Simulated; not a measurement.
# Pt4Tl2Sm4, a composed functional: a self-consistent calculation at fixed positions

Program: an electronic-structure code (development build), plane waves with its own PAW datasets. The cell is a known structure type with other elements put in, at an estimated volume. It was generated, and needn't be a real material.

## Input

Lengths are in Å, energies in eV and positions fractional. Keys for the starting density, mixing and convergence are left out.

```yaml
crystal:
  lattice:
    - [5.169265, 3.015573, 0.0]
    - [5.169265, -3.015573, 0.0]
    - [1.904754, 0.0, -8.140153]
  atoms:
    - { symbol: Pt, position: [0.27382, 0.99836, 0.99744] }
    - { symbol: Pt, position: [0.00164, 0.72618, 0.50256] }
    - { symbol: Pt, position: [0.72618, 0.00164, 0.00256] }
    - { symbol: Pt, position: [0.99836, 0.27382, 0.49744] }
    - { symbol: Tl, position: [0.1312, 0.8688, 0.75] }
    - { symbol: Tl, position: [0.8688, 0.1312, 0.25] }
    - { symbol: Sm, position: [0.49302, 0.21062, 0.64778] }
    - { symbol: Sm, position: [0.78938, 0.50698, 0.85222] }
    - { symbol: Sm, position: [0.50698, 0.78938, 0.35222] }
    - { symbol: Sm, position: [0.21062, 0.49302, 0.14778] }
kpoints:
  mp_grid: { grid: [4, 4, 3], shift: [0.0, 0.0, 0.5] }
magnetization:
  spin_polarized: false
scf:
  occupations: { method: fermi_dirac, width: 0.0284 }
  lower_state_search: standard
hamiltonian:
  pseudopotentials: { kind: paw }
  xc: { exchange: r2scan, correlation: pbe }
basis:
  ecutwfc: 500
```

## Result

- Free energy: -106069.6631 eV per cell, -10606.9663 eV per atom (its zero depends on the PAW datasets)
- Energy extrapolated to zero smearing: -106069.6389 eV per cell
- Valence electrons: 162
- k-points at the start of the run: 17
- Spin: not polarised

Electrons near each atom are the smooth valence density's integral over a sphere (radii in Å: Pt 1.40, Tl 1.40, Sm 1.40). The spheres may overlap, only waves up to 11 Å⁻¹ are summed, and the values aren't ionic charges.

| Atom | Electrons |
|---|---|
| Pt 1 | 17.00 |
| Pt 2 | 17.00 |
| Pt 3 | 17.00 |
| Pt 4 | 17.00 |
| Tl 5 | 11.47 |
| Tl 6 | 11.47 |
| Sm 7 | 13.64 |
| Sm 8 | 13.64 |
| Sm 9 | 13.64 |
| Sm 10 | 13.64 |

Long-wave Fourier components of the smooth valence density, as its integral over the cell times exp(-iG·r), in electrons:

| h k l | d, Å | Re | Im |
|---|---|---|---|
| 0 1 0 | 5.174 | 20.9 | 0.00 |
| 1 0 0 | 5.174 | 20.9 | 0.00 |
| 1 1 0 | 5.033 | -2.25 | 0.00 |
| 0 1 1 | 4.618 | 18.5 | 0.00 |
| 1 0 1 | 4.618 | -18.5 | 0.00 |
| 0 1 -1 | 4.152 | 12.5 | 0.00 |
| 1 0 -1 | 4.152 | -12.5 | 0.00 |
| 0 0 2 | 4.070 | 24.0 | 0.00 |
| 1 1 2 | 3.590 | 18.5 | 0.00 |
| 0 1 2 | 3.398 | -4.01 | 0.00 |
| 1 0 2 | 3.398 | -4.01 | 0.00 |
| 0 1 -2 | 3.031 | 29.3 | 0.00 |
| 1 0 -2 | 3.031 | 29.3 | 0.00 |
| 1 -1 0 | 3.016 | -15.3 | 0.00 |

This state isn't known to be the ground state.
